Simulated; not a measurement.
# Ag3CrSi6, PBEsol with spin-orbit coupling: a self-consistent calculation at fixed positions

Program: an electronic-structure code (development build), plane waves with its own PAW datasets. The cell is a crystal's, with a point defect. It was generated, and needn't be a real material.

## Input

Lengths are in Å, energies in eV and positions fractional. Keys for the starting density, mixing and convergence are left out.

```yaml
crystal:
  lattice:
    - [5.597158, -0.160166, 0.05524]
    - [2.995802, -7.359189, 0.119661]
    - [1.365921, 0.016263, -4.311292]
  atoms:
    - { symbol: Ag, position: [0.116778, 0.769403, 0.011983] }
    - { symbol: Cr, position: [0.879268, 0.232767, 0.995739] }
    - { symbol: Ag, position: [0.499815, 0.513086, 0.475648] }
    - { symbol: Ag, position: [0.000549, 0.48911, 0.518447] }
    - { symbol: Si, position: [0.681191, 0.016521, 0.511334] }
    - { symbol: Si, position: [0.290114, 0.012079, 0.504793] }
    - { symbol: Si, position: [0.530744, 0.240406, 0.850202] }
    - { symbol: Si, position: [0.20371, 0.260676, 0.162958] }
    - { symbol: Si, position: [0.422375, 0.766156, 0.19316] }
    - { symbol: Si, position: [0.788029, 0.763175, 0.789031] }
kpoints:
  mp_grid: { grid: [4, 3, 4], shift: [0.0, 0.0, 0.5] }
magnetization:
  noncollinear: true
  spin_orbit: true
scf:
  occupations: { method: methfessel_paxton, width: 0.0158 }
hamiltonian:
  pseudopotentials: { kind: paw_fr }
  xc: pbesol
basis:
  ecutwfc: 420
```

## Result

- Free energy: -29641.9340 eV per cell, -2964.1934 eV per atom (its zero depends on the PAW datasets)
- Energy extrapolated to zero smearing: -29641.9339 eV per cell
- Valence electrons: 95
- k-points at the start of the run: 24
- Spin: spinor wavefunctions, with every site's spin moment under 0.01 μB

Electrons near each atom are the smooth valence density's integral over a sphere (radii in Å: Ag 1.40, Cr 1.40, Si 1.40). The spheres may overlap, only waves up to 11 Å⁻¹ are summed, and the values aren't ionic charges.

| Atom | Electrons |
|---|---|
| Ag 1 | 18.36 |
| Cr 2 | 13.31 |
| Ag 3 | 18.21 |
| Ag 4 | 18.34 |
| Si 5 | 3.68 |
| Si 6 | 3.54 |
| Si 7 | 4.06 |
| Si 8 | 4.13 |
| Si 9 | 4.13 |
| Si 10 | 3.75 |

Long-wave Fourier components of the smooth valence density, as its integral over the cell times exp(-iG·r), in electrons:

| h k l | d, Å | Re | Im |
|---|---|---|---|
| 0 1 0 | 7.269 | -24.5 | 4.20 |
| 1 1 0 | 5.118 | 16.0 | 0.97 |
| 1 0 0 | 4.921 | 15.5 | -3.53 |
| 0 0 1 | 4.324 | -4.36 | -1.23 |
| 1 1 1 | 3.861 | 16.2 | -0.04 |
| 1 0 1 | 3.818 | 13.1 | 0.47 |
| 0 1 -1 | 3.757 | 26.4 | 2.05 |
| 1 2 0 | 3.704 | -12.5 | 8.00 |
| 0 1 1 | 3.676 | 29.3 | 3.62 |
| 0 2 0 | 3.634 | 0.67 | 0.73 |
| 1 -1 0 | 3.486 | -13.5 | -1.15 |
| 1 2 1 | 3.110 | -7.43 | 2.71 |
| 1 -1 1 | 3.043 | -10.4 | -7.40 |
| 1 1 -1 | 2.933 | 18.1 | 8.37 |

A later search on this cell and these settings reached a lower state, so the state above isn't the ground state.
